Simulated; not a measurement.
# Sc2Cd6, a composed functional: a self-consistent calculation at fixed positions

Program: an electronic-structure code (development build), plane waves with its own PAW datasets. The cell is a known structure type with other elements put in, at an estimated volume, with no exact symmetry. It was generated, and needn't be a real material.

## Input

Lengths are in Å, energies in eV and positions fractional. Keys for the starting density, mixing and convergence are left out.

```yaml
crystal:
  lattice:
    - [3.14546698, 5.36250068, 0.13289241]
    - [-3.17966744, 5.38224699, 0.05834156]
    - [0.05715595, 0.08464686, 4.62863634]
  atoms:
    - { symbol: Sc, position: [0.32545, 0.327663, 0.233033] }
    - { symbol: Sc, position: [0.66114, 0.676497, 0.724991] }
    - { symbol: Cd, position: [0.826748, 0.850185, 0.261549] }
    - { symbol: Cd, position: [0.182519, 0.651703, 0.750154] }
    - { symbol: Cd, position: [0.338529, 0.820663, 0.263032] }
    - { symbol: Cd, position: [0.165007, 0.16451, 0.719485] }
    - { symbol: Cd, position: [0.844934, 0.320808, 0.239151] }
    - { symbol: Cd, position: [0.654599, 0.16177, 0.749555] }
kpoints:
  mp_grid: { grid: [4, 4, 4], shift: [0.5, 0.0, 0.0] }
magnetization:
  spin_polarized: false
scf:
  occupations: { method: fermi_dirac }
  lower_state_search: "off"
hamiltonian:
  pseudopotentials: { kind: paw }
  xc: { exchange: rpbe, correlation: pbe }
basis:
  ecutwfc: 420
```

## Result

- Free energy: -53857.0148 eV per cell, -6732.1268 eV per atom (its zero depends on the PAW datasets)
- Energy extrapolated to zero smearing: -53856.9557 eV per cell
- Valence electrons: 142
- k-points at the start of the run: 32
- Spin: not polarised

Electrons near each atom are the smooth valence density's integral over a sphere (radii in Å: Sc 1.40, Cd 1.40). The spheres may overlap, only waves up to 11 Å⁻¹ are summed, and the values aren't ionic charges.

| Atom | Electrons |
|---|---|
| Sc 1 | 9.58 |
| Sc 2 | 9.55 |
| Cd 3 | 18.90 |
| Cd 4 | 18.90 |
| Cd 5 | 18.92 |
| Cd 6 | 18.91 |
| Cd 7 | 18.88 |
| Cd 8 | 18.92 |

Long-wave Fourier components of the smooth valence density, as its integral over the cell times exp(-iG·r), in electrons:

| h k l | d, Å | Re | Im |
|---|---|---|---|
| 0 1 0 | 5.466 | 10.0 | -1.38 |
| 1 0 0 | 5.433 | 6.02 | -1.82 |
| 1 1 0 | 5.370 | 8.14 | 1.31 |
| 0 0 1 | 4.625 | -5.07 | -0.23 |
| 1 0 1 | 3.592 | 13.9 | -1.08 |
| 1 1 1 | 3.569 | -11.9 | 1.25 |
| 0 1 -1 | 3.535 | -15.3 | -0.28 |
| 0 1 1 | 3.526 | 9.46 | -3.92 |
| 1 0 -1 | 3.456 | -14.7 | 4.34 |
| 1 1 -1 | 3.443 | 15.4 | 5.17 |
| 1 -1 0 | 3.162 | -14.4 | 8.47 |
| 1 2 0 | 3.125 | -14.7 | 3.29 |
| 2 1 0 | 3.106 | -14.6 | -4.31 |
| 0 2 0 | 2.733 | -42.1 | -2.51 |

This state isn't known to be the ground state.
